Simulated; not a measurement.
# F5Rb2KCr, r2SCAN: a self-consistent calculation at fixed positions

Program: an electronic-structure code (development build), plane waves with its own PAW datasets. The cell is a crystal's, with a point defect. It was generated, and needn't be a real material.

## Input

Lengths are in Å, energies in eV and positions fractional. Keys for the starting density, mixing and convergence are left out.

```yaml
crystal:
  lattice:
    - [0.055069, 4.433373, 4.387529]
    - [4.362043, -0.011618, 4.454216]
    - [4.360514, 4.498531, -0.01009]
  atoms:
    - { symbol: F, position: [0.746216, 0.246577, 0.241316] }
    - { symbol: F, position: [0.215608, 0.784086, 0.213218] }
    - { symbol: F, position: [0.211779, 0.798419, 0.784594] }
    - { symbol: F, position: [0.78827, 0.214973, 0.805239] }
    - { symbol: F, position: [0.225424, 0.230989, 0.759916] }
    - { symbol: Rb, position: [0.255557, 0.274877, 0.24111] }
    - { symbol: Rb, position: [0.750766, 0.744579, 0.782689] }
    - { symbol: K, position: [0.536346, 0.475024, 0.469117] }
    - { symbol: Cr, position: [0.967702, 0.036764, 0.993253] }
kpoints:
  mp_grid: { grid: [4, 4, 4], shift: [0.5, 0.0, 0.0] }
magnetization:
  spin_polarized: true
scf:
  occupations: { method: gaussian, width: 0.1606 }
hamiltonian:
  pseudopotentials: { kind: paw }
  xc: r2scan
total_charge: -1
basis:
  ecutwfc: 500
```

## Result

- Free energy: -15531.5764 eV per cell, -1725.7307 eV per atom (its zero depends on the PAW datasets)
- Energy extrapolated to zero smearing: -15531.5745 eV per cell
- Valence electrons: 77
- k-points at the start of the run: 32
- Spin: collinear
- Total spin moment of the cell: about 3.0 μB

Electrons near each atom are the smooth valence density's integral over a sphere (radii in Å: F 0.96, Rb 1.40, K 1.40, Cr 1.40). The spheres may overlap, only waves up to 11 Å⁻¹ are summed, and the values aren't ionic charges. The spin moments are the program's own, from other spheres that don't overlap.

| Atom | Electrons | Spin moment, μB |
|---|---|---|
| F 1 | 6.82 | 0.01 |
| F 2 | 6.74 | 0.00 |
| F 3 | 6.75 | 0.00 |
| F 4 | 6.90 | 0.05 |
| F 5 | 6.77 | 0.04 |
| Rb 6 | 7.48 | -0.02 |
| Rb 7 | 7.48 | -0.02 |
| K 8 | 8.17 | -0.02 |
| Cr 9 | 14.60 | 2.40 |

Long-wave Fourier components of the smooth valence density, as its integral over the cell times exp(-iG·r), in electrons:

| h k l | d, Å | Re | Im |
|---|---|---|---|
| 0 1 0 | 5.121 | 9.07 | -10.2 |
| 0 0 1 | 5.118 | 12.5 | 4.94 |
| 1 1 1 | 5.105 | 12.3 | -7.37 |
| 1 0 0 | 5.020 | 9.83 | -2.27 |
| 1 0 1 | 4.471 | 14.1 | 5.68 |
| 1 1 0 | 4.425 | 25.0 | -1.65 |
| 0 1 1 | 4.333 | 12.9 | 4.05 |
| 0 1 -1 | 3.173 | 19.0 | -4.88 |
| 1 1 2 | 3.131 | 8.87 | 4.05 |
| 2 1 1 | 3.118 | 19.2 | -0.71 |
| 1 2 1 | 3.116 | 18.3 | -2.48 |
| 1 -1 0 | 3.093 | 7.24 | -0.12 |
| 1 0 -1 | 3.076 | 17.5 | -3.05 |
| 1 0 2 | 2.705 | -3.77 | 8.16 |

This state isn't known to be the ground state.
